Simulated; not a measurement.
# CoSiSn, PBE with spin-orbit coupling: a self-consistent calculation at fixed positions

Program: an electronic-structure code (development build), plane waves with its own PAW datasets. The cell is a known structure type with other elements put in, then strained and with its atoms displaced. It was generated, and needn't be a real material.

## Input

Lengths are in Å, energies in eV and positions fractional. Keys for the starting density, mixing and convergence are left out.

```yaml
crystal:
  lattice:
    - [-0.051025, 3.076575, 3.087193]
    - [2.962571, 0.08468, 2.951489]
    - [3.013196, 2.991495, 0.034054]
  atoms:
    - { symbol: Co, position: [0.466212, 0.445668, 0.567658] }
    - { symbol: Si, position: [0.039328, 0.997217, 0.94666] }
    - { symbol: Sn, position: [0.126899, 0.222757, 0.363358] }
kpoints:
  mp_grid: { grid: [5, 5, 5], shift: [0.5, 0.5, 0.5] }
magnetization:
  noncollinear: true
  spin_orbit: true
scf:
  occupations: { method: gaussian, width: 0.1067 }
hamiltonian:
  pseudopotentials: { kind: paw_fr }
  xc: pbe
basis:
  ecutwfc: 420
```

## Result

- Free energy: -11784.0482 eV per cell, -3928.0161 eV per atom (its zero depends on the PAW datasets)
- Energy extrapolated to zero smearing: -11784.0369 eV per cell
- Valence electrons: 35
- k-points at the start of the run: 63
- Spin: spinor wavefunctions, with every site's spin moment under 0.01 μB

Electrons near each atom are the smooth valence density's integral over a sphere (radii in Å: Co 1.39, Si 1.40, Sn 1.40). The spheres may overlap, only waves up to 11 Å⁻¹ are summed, and the values aren't ionic charges.

| Atom | Electrons |
|---|---|
| Co 1 | 16.66 |
| Si 2 | 3.75 |
| Sn 3 | 12.90 |

Long-wave Fourier components of the smooth valence density, as its integral over the cell times exp(-iG·r), in electrons:

| h k l | d, Å | Re | Im |
|---|---|---|---|
| 1 0 0 | 3.571 | -5.31 | -9.91 |
| 1 1 1 | 3.492 | -14.0 | 7.37 |
| 0 0 1 | 3.438 | -16.8 | -0.75 |
| 0 1 0 | 3.362 | -9.62 | -13.2 |
| 0 1 1 | 3.012 | 6.60 | 3.57 |
| 1 1 0 | 2.997 | 6.99 | -0.25 |
| 1 0 1 | 2.988 | 5.25 | -3.05 |
| 2 1 1 | 2.179 | 13.0 | 8.33 |
| 1 0 -1 | 2.162 | 8.76 | 11.7 |
| 1 1 2 | 2.123 | 14.6 | -5.49 |
| 1 -1 0 | 2.120 | 14.8 | 1.85 |
| 1 2 1 | 2.090 | 14.1 | 6.70 |
| 0 1 -1 | 2.059 | 10.5 | 11.0 |
| 2 1 0 | 1.854 | -11.1 | -6.94 |

A later search on this cell and these settings reached a state 8.3 meV per atom lower, so the state above isn't the ground state.
